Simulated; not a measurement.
# Cs2Sb2O4, r2SCAN: a self-consistent calculation at fixed positions

Program: an electronic-structure code (development build), plane waves with its own PAW datasets. The cell is a known structure type with other elements put in, at an estimated volume, with no exact symmetry. It was generated, and needn't be a real material.

## Input

Lengths are in Å, energies in eV and positions fractional. Keys for the starting density, mixing and convergence are left out.

```yaml
crystal:
  lattice:
    - [3.90347635, 4.75016786, 0.0254295]
    - [3.91052144, -4.75600945, 0.03433698]
    - [2.80695604, 0.00219035, -4.59111227]
  atoms:
    - { symbol: Cs, position: [0.659599, 0.376547, 0.7464] }
    - { symbol: Cs, position: [0.359031, 0.661748, 0.229816] }
    - { symbol: Sb, position: [0.075396, 0.918748, 0.742245] }
    - { symbol: Sb, position: [0.934918, 0.091988, 0.247879] }
    - { symbol: O, position: [0.78479, 0.868523, 0.723804] }
    - { symbol: O, position: [0.129592, 0.219629, 0.813392] }
    - { symbol: O, position: [0.211681, 0.139479, 0.268883] }
    - { symbol: O, position: [0.861769, 0.775383, 0.242385] }
kpoints:
  mp_grid: { grid: [4, 4, 4], shift: [0.0, 0.5, 0.5] }
magnetization:
  spin_polarized: false
scf:
  occupations: { method: gaussian, width: 0.2023 }
  lower_state_search: "off"
hamiltonian:
  pseudopotentials: { kind: paw }
  xc: r2scan
basis:
  ecutwfc: 500
```

## Result

- Free energy: -26645.2537 eV per cell, -3330.6567 eV per atom (its zero depends on the PAW datasets)
- Energy extrapolated to zero smearing: -26645.2537 eV per cell
- Valence electrons: 72
- k-points at the start of the run: 32
- Spin: not polarised

Electrons near each atom are the smooth valence density's integral over a sphere (radii in Å: Cs 1.40, Sb 1.40, O 0.95). The spheres may overlap, only waves up to 11 Å⁻¹ are summed, and the values aren't ionic charges.

| Atom | Electrons |
|---|---|
| Cs 1 | 6.74 |
| Cs 2 | 6.72 |
| Sb 3 | 13.67 |
| Sb 4 | 14.19 |
| O 5 | 5.86 |
| O 6 | 5.77 |
| O 7 | 5.93 |
| O 8 | 5.75 |

Long-wave Fourier components of the smooth valence density, as the integral over the cell of the density times exp(-iG·r), in electrons:

| h k l | d, Å | Re | Im |
|---|---|---|---|
| 0 1 0 | 5.481 | 22.6 | 0.05 |
| 1 0 0 | 5.470 | 24.9 | 0.03 |
| 1 -1 0 | 4.753 | 28.6 | 0.28 |
| 1 0 1 | 4.613 | -0.97 | -1.98 |
| 0 0 1 | 4.612 | 0.97 | -0.48 |
| 0 1 1 | 4.611 | -2.54 | -2.07 |
| 1 1 1 | 3.794 | -2.59 | -0.92 |
| 1 1 0 | 3.349 | 14.5 | -2.69 |
| 1 -1 1 | 3.313 | 13.7 | 1.57 |
| 1 -1 -1 | 3.307 | -13.1 | 1.82 |
| 0 1 -1 | 2.968 | 2.03 | -1.50 |
| 0 2 1 | 2.967 | -29.1 | 1.63 |
| 2 0 1 | 2.964 | 24.5 | -1.83 |
| 1 0 -1 | 2.963 | -0.21 | -1.23 |

This state isn't known to be the ground state.
